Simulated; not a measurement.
# CoSe4V2, a composed functional: a self-consistent calculation at fixed positions

Program: an electronic-structure code (development build), plane waves with its own PAW datasets. The cell is a known structure type with other elements put in, at an estimated volume. It was generated, and needn't be a real material.

## Input

Lengths are in Å, energies in eV and positions fractional. Keys for the starting density, mixing and convergence are left out.

```yaml
crystal:
  lattice:
    - [0.0, 3.431949, 0.0]
    - [3.869379, -1.715975, 5.406205]
    - [2.985618, 0.0, -5.406205]
  atoms:
    - { symbol: Co, position: [0.0, 0.0, 0.0] }
    - { symbol: Se, position: [0.3622, 0.7244, 0.0228] }
    - { symbol: Se, position: [0.6378, 0.2756, 0.9772] }
    - { symbol: Se, position: [0.1045, 0.209, 0.4411] }
    - { symbol: Se, position: [0.8955, 0.791, 0.5589] }
    - { symbol: V, position: [0.2569, 0.5138, 0.3095] }
    - { symbol: V, position: [0.7431, 0.4862, 0.6905] }
kpoints:
  mp_grid: { grid: [6, 3, 3], shift: [0.0, 0.0, 0.5] }
magnetization:
  spin_polarized: false
scf:
  occupations: { method: fermi_dirac }
  lower_state_search: "off"
hamiltonian:
  pseudopotentials: { kind: paw }
  xc: { exchange: { rpw86: 0.83, slater: 0.17 }, correlation: pbe }
total_charge: 1
basis:
  ecutwfc: 420
```

## Result

- Free energy: -32886.6523 eV per cell, -4698.0932 eV per atom (its zero depends on the PAW datasets)
- Energy extrapolated to zero smearing: -32886.5244 eV per cell
- Valence electrons: 106
- k-points at the start of the run: 28
- Spin: not polarised

Electrons near each atom are the smooth valence density's integral over a sphere (radii in Å: Co 1.39, Se 1.40, V 1.40). The spheres may overlap, only waves up to 11 Å⁻¹ are summed, and the values aren't ionic charges.

| Atom | Electrons |
|---|---|
| Co 1 | 16.47 |
| Se 2 | 14.96 |
| Se 3 | 14.96 |
| Se 4 | 15.04 |
| Se 5 | 15.04 |
| V 6 | 12.14 |
| V 7 | 12.14 |

Long-wave Fourier components of the smooth valence density, as its integral over the cell times exp(-iG·r), in electrons:

| h k l | d, Å | Re | Im |
|---|---|---|---|
| 0 1 0 | 6.001 | -4.35 | 0.00 |
| 0 0 1 | 5.574 | 8.78 | 0.00 |
| 0 1 -1 | 5.406 | 16.3 | 0.00 |
| 0 1 1 | 3.416 | 7.23 | 0.00 |
| 0 2 -1 | 3.301 | 11.8 | 0.00 |
| 1 0 0 | 3.300 | 15.6 | 0.00 |
| 1 -1 0 | 3.300 | 15.6 | 0.00 |
| 0 1 -2 | 3.086 | 6.19 | 0.00 |
| 0 2 0 | 3.000 | -10.7 | 0.00 |
| 1 0 -1 | 2.999 | 5.45 | 0.00 |
| 1 -1 1 | 2.999 | 5.45 | 0.00 |
| 0 0 2 | 2.787 | 35.7 | 0.00 |
| 0 2 -2 | 2.703 | -37.1 | 0.00 |
| 1 0 1 | 2.703 | -36.6 | 0.00 |

This state isn't known to be the ground state.
